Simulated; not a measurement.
# Rh3Se2Pb2, BLYP: a self-consistent calculation at fixed positions

Program: an electronic-structure code (development build), plane waves with its own PAW datasets. The cell is a known structure type with other elements put in, at an estimated volume. It was generated, and needn't be a real material.

## Input

Lengths are in Å, energies in eV and positions fractional. Keys for the starting density, mixing and convergence are left out.

```yaml
crystal:
  lattice:
    - [2.818891, 4.882457, 0.0]
    - [-2.818891, 4.882457, 0.0]
    - [0.0, -3.254971, 4.779873]
  atoms:
    - { symbol: Rh, position: [0.0, 0.0, 0.5] }
    - { symbol: Rh, position: [0.5, 0.0, 0.5] }
    - { symbol: Rh, position: [0.0, 0.5, 0.5] }
    - { symbol: Se, position: [0.2809, 0.2809, 0.8427] }
    - { symbol: Se, position: [0.7191, 0.7191, 0.1573] }
    - { symbol: Pb, position: [0.5, 0.5, 0.5] }
    - { symbol: Pb, position: [0.0, 0.0, 0.0] }
kpoints:
  mp_grid: { grid: [4, 4, 4], shift: [0.0, 0.0, 0.0] }
magnetization:
  spin_polarized: false
scf:
  occupations: { method: fermi_dirac, width: 0.0509 }
  lower_state_search: "off"
hamiltonian:
  pseudopotentials: { kind: paw }
  xc: blyp
basis:
  ecutwfc: 420
```

## Result

- Free energy: -54081.2735 eV per cell, -7725.8962 eV per atom (its zero depends on the PAW datasets)
- Energy extrapolated to zero smearing: -54081.2620 eV per cell
- Valence electrons: 111
- k-points at the start of the run: 13
- Spin: not polarised

Electrons near each atom are the smooth valence density's integral over a sphere (radii in Å: Rh 1.40, Se 1.40, Pb 1.40). The spheres may overlap, only waves up to 11 Å⁻¹ are summed, and the values aren't ionic charges.

| Atom | Electrons |
|---|---|
| Rh 1 | 16.63 |
| Rh 2 | 16.63 |
| Rh 3 | 16.63 |
| Se 4 | 15.55 |
| Se 5 | 15.55 |
| Pb 6 | 12.14 |
| Pb 7 | 12.06 |

Long-wave Fourier components of the smooth valence density, as its integral over the cell times exp(-iG·r), in electrons:

| h k l | d, Å | Re | Im |
|---|---|---|---|
| 0 0 1 | 4.780 | -27.2 | 0.00 |
| 1 0 0 | 4.622 | 8.70 | 0.00 |
| 0 1 0 | 4.622 | 8.70 | 0.00 |
| 1 1 -1 | 4.622 | 8.70 | 0.00 |
| 0 1 -1 | 4.036 | -17.4 | 0.00 |
| 1 0 -1 | 4.036 | -17.4 | 0.00 |
| 1 1 0 | 4.036 | -17.4 | 0.00 |
| 0 1 1 | 2.890 | 19.1 | 0.00 |
| 1 0 1 | 2.890 | 19.1 | 0.00 |
| 1 1 -2 | 2.890 | 19.1 | 0.00 |
| 2 1 -1 | 2.819 | 24.6 | 0.00 |
| 1 2 -1 | 2.819 | 24.6 | 0.00 |
| 1 -1 0 | 2.819 | 24.6 | 0.00 |
| 0 1 -2 | 2.473 | -6.95 | 0.00 |

This state isn't known to be the ground state.
